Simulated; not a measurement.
# Tl3Er3Pd3, r2SCAN: a self-consistent calculation at fixed positions

Program: an electronic-structure code (development build), plane waves with its own PAW datasets. The cell is strained, with displaced atoms. It was generated, and needn't be a real material.

## Input

Lengths are in Å, energies in eV and positions fractional. Keys for the starting density, mixing and convergence are left out.

```yaml
crystal:
  lattice:
    - [7.829124, -0.004362, -0.015867]
    - [-3.918339, 6.784796, 0.013869]
    - [-0.007607, 0.003285, 3.761829]
  atoms:
    - { symbol: Tl, position: [0.195032, 0.895098, 0.004029] }
    - { symbol: Tl, position: [0.768468, 0.81463, 0.954391] }
    - { symbol: Tl, position: [0.025073, 0.227204, 0.024867] }
    - { symbol: Er, position: [0.569051, 0.955563, 0.461177] }
    - { symbol: Er, position: [0.407928, 0.389259, 0.548113] }
    - { symbol: Er, position: [0.981448, 0.599308, 0.513364] }
    - { symbol: Pd, position: [0.322695, 0.672426, 0.026894] }
    - { symbol: Pd, position: [0.67281, 0.318658, 0.023427] }
    - { symbol: Pd, position: [0.011628, 0.016523, 0.502099] }
kpoints:
  mp_grid: { grid: [3, 3, 5], shift: [0.0, 0.5, 0.0] }
magnetization:
  spin_polarized: false
scf:
  occupations: { method: fermi_dirac }
  lower_state_search: standard
hamiltonian:
  pseudopotentials: { kind: paw }
  xc: r2scan
basis:
  ecutwfc: 500
```

## Result

- Free energy: -91625.2411 eV per cell, -10180.5823 eV per atom (its zero depends on the PAW datasets)
- Energy extrapolated to zero smearing: -91624.6417 eV per cell
- Valence electrons: 159
- k-points at the start of the run: 23
- Spin: not polarised

Electrons near each atom are the smooth valence density's integral over a sphere (radii in Å: Tl 1.40, Er 1.40, Pd 1.40). The spheres may overlap, only waves up to 11 Å⁻¹ are summed, and the values aren't ionic charges.

| Atom | Electrons |
|---|---|
| Tl 1 | 11.69 |
| Tl 2 | 11.63 |
| Tl 3 | 11.62 |
| Er 4 | 20.05 |
| Er 5 | 19.92 |
| Er 6 | 20.06 |
| Pd 7 | 17.54 |
| Pd 8 | 17.27 |
| Pd 9 | 17.83 |

Long-wave Fourier components of the smooth valence density, as its integral over the cell times exp(-iG·r), in electrons:

| h k l | d, Å | Re | Im |
|---|---|---|---|
| 1 -1 0 | 6.784 | -2.54 | 1.31 |
| 0 1 0 | 6.783 | 4.50 | 8.37 |
| 1 0 0 | 6.777 | 2.84 | -2.76 |
| 1 -2 0 | 3.917 | 14.2 | 35.6 |
| 2 -1 0 | 3.914 | 15.7 | -19.8 |
| 1 1 0 | 3.914 | 14.6 | 16.4 |
| 0 0 1 | 3.762 | -9.69 | -0.95 |
| 2 -2 0 | 3.392 | 17.9 | 10.8 |
| 0 2 0 | 3.391 | 6.91 | 16.4 |
| 2 0 0 | 3.389 | 22.9 | -2.02 |
| 1 -1 -1 | 3.296 | -16.9 | -6.63 |
| 1 0 -1 | 3.293 | -3.53 | -2.06 |
| 0 1 1 | 3.292 | -3.85 | -4.44 |
| 0 1 -1 | 3.287 | -4.62 | 6.90 |

This state isn't known to be the ground state.
